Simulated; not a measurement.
# Yb6P2, PBE: a self-consistent calculation at fixed positions

Program: an electronic-structure code (development build), plane waves with its own PAW datasets. The cell is a known structure type with other elements put in, then strained and with its atoms displaced. It was generated, and needn't be a real material.

## Input

Lengths are in Å, energies in eV and positions fractional. Keys for the starting density, mixing and convergence are left out.

```yaml
crystal:
  lattice:
    - [4.787075, 0.002851, 0.033206]
    - [-2.391068, 4.557637, -0.028989]
    - [0.05934, -0.025558, 8.932604]
  atoms:
    - { symbol: Yb, position: [0.015573, 0.014308, 0.221923] }
    - { symbol: Yb, position: [0.045583, 0.030803, 0.737353] }
    - { symbol: Yb, position: [0.390994, 0.719191, 0.589408] }
    - { symbol: Yb, position: [0.682761, 0.314829, 0.085673] }
    - { symbol: Yb, position: [0.363999, 0.680761, 0.9242] }
    - { symbol: Yb, position: [0.59333, 0.348021, 0.426451] }
    - { symbol: P, position: [0.288709, 0.657041, 0.235053] }
    - { symbol: P, position: [0.729756, 0.339563, 0.745192] }
kpoints:
  mp_grid: { grid: [4, 4, 2], shift: [0.5, 0.5, 0.5] }
magnetization:
  spin_polarized: false
scf:
  occupations: { method: fermi_dirac }
  lower_state_search: "off"
hamiltonian:
  pseudopotentials: { kind: paw }
  xc: pbe
basis:
  ecutwfc: 420
```

## Result

- Free energy: -84283.6431 eV per cell, -10535.4554 eV per atom (its zero depends on the PAW datasets)
- Energy extrapolated to zero smearing: -84283.4743 eV per cell
- Valence electrons: 154
- k-points at the start of the run: 16
- Spin: not polarised

Electrons near each atom are the smooth valence density's integral over a sphere (radii in Å: Yb 1.40, P 1.39). The spheres may overlap, only waves up to 11 Å⁻¹ are summed, and the values aren't ionic charges.

| Atom | Electrons |
|---|---|
| Yb 1 | 22.18 |
| Yb 2 | 22.19 |
| Yb 3 | 22.21 |
| Yb 4 | 22.21 |
| Yb 5 | 22.17 |
| Yb 6 | 22.16 |
| P 7 | 4.49 |
| P 8 | 4.48 |

Long-wave Fourier components of the smooth valence density, as its integral over the cell times exp(-iG·r), in electrons:

| h k l | d, Å | Re | Im |
|---|---|---|---|
| 0 0 1 | 8.932 | 2.61 | 1.04 |
| 0 1 0 | 4.559 | 4.30 | -2.62 |
| 0 0 2 | 4.466 | -3.04 | -14.1 |
| 1 0 0 | 4.240 | -14.9 | -5.83 |
| 1 -1 0 | 4.236 | 4.80 | -0.52 |
| 0 1 -1 | 4.070 | 27.9 | -4.44 |
| 0 1 1 | 4.051 | -25.8 | 1.88 |
| 1 -1 1 | 3.849 | -35.5 | 4.39 |
| 1 0 1 | 3.845 | 34.5 | 0.01 |
| 1 0 -1 | 3.817 | -13.6 | 5.17 |
| 1 -1 -1 | 3.806 | 17.6 | 8.50 |
| 0 1 -2 | 3.199 | -43.8 | 18.1 |
| 0 1 2 | 3.181 | -45.7 | -7.86 |
| 1 -1 2 | 3.096 | -38.3 | 4.66 |

This state isn't known to be the ground state.
